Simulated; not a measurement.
# Ir2Ga2Sr, LDA: a self-consistent calculation at fixed positions

Program: an electronic-structure code (development build), plane waves with its own PAW datasets. The cell is a known structure type with other elements put in, at an estimated volume. It was generated, and needn't be a real material.

## Input

Lengths are in Å, energies in eV and positions fractional. Keys for the starting density, mixing and convergence are left out.

```yaml
crystal:
  lattice:
    - [0.0, 4.24377901, 0.0]
    - [4.24377901, 0.0, 0.0]
    - [2.12189001, 2.12189001, -6.15105349]
  atoms:
    - { symbol: Ir, position: [0.75, 0.25, 0.5], spin: 1, spin_axis: [0.39188, -0.63867, -0.66221] }
    - { symbol: Ir, position: [0.25, 0.75, 0.5], spin: 1, spin_axis: [-0.8851, -0.45559, 0.09505] }
    - { symbol: Ga, position: [0.375, 0.375, 0.25] }
    - { symbol: Ga, position: [0.625, 0.625, 0.75] }
    - { symbol: Sr, position: [0.0, 0.0, 0.0] }
kpoints:
  mp_grid: { grid: [5, 5, 3], shift: [0.0, 0.0, 0.5] }
magnetization:
  noncollinear: true
  spin_orbit: false
scf:
  occupations: { method: fermi_dirac }
hamiltonian:
  pseudopotentials: { kind: paw }
  xc: lda
basis:
  ecutwfc: 420
```

## Result

- Free energy: -34186.2435 eV per cell, -6837.2487 eV per atom (its zero depends on the PAW datasets)
- Energy extrapolated to zero smearing: -34186.1764 eV per cell
- Valence electrons: 70
- k-points at the start of the run: 24
- Spin: spinor wavefunctions, with every site's spin moment under 0.01 μB

Electrons near each atom are the smooth valence density's integral over a sphere (radii in Å: Ir 1.40, Ga 1.40, Sr 1.40). The spheres may overlap, only waves up to 11 Å⁻¹ are summed, and the values aren't ionic charges.

| Atom | Electrons |
|---|---|
| Ir 1 | 15.80 |
| Ir 2 | 15.80 |
| Ga 3 | 12.15 |
| Ga 4 | 12.15 |
| Sr 5 | 7.93 |

Long-wave Fourier components of the smooth valence density, as its integral over the cell times exp(-iG·r), in electrons:

| h k l | d, Å | Re | Im |
|---|---|---|---|
| 0 0 1 | 6.151 | -21.9 | 0.00 |
| 0 1 0 | 4.012 | -8.58 | 0.00 |
| 0 1 1 | 4.012 | -8.58 | 0.00 |
| 1 0 0 | 4.012 | -8.58 | 0.00 |
| 1 0 1 | 4.012 | -8.58 | 0.00 |
| 0 0 2 | 3.075 | 6.47 | 0.00 |
| 1 1 1 | 3.001 | 2.96 | 0.00 |
| 1 -1 0 | 3.001 | 2.96 | 0.00 |
| 0 1 2 | 2.949 | 17.2 | 0.00 |
| 0 1 -1 | 2.949 | 17.2 | 0.00 |
| 1 0 2 | 2.949 | 17.2 | 0.00 |
| 1 0 -1 | 2.949 | 17.2 | 0.00 |
| 1 1 0 | 2.697 | 21.7 | 0.00 |
| 1 1 2 | 2.697 | 21.7 | 0.00 |

This state isn't known to be the ground state.
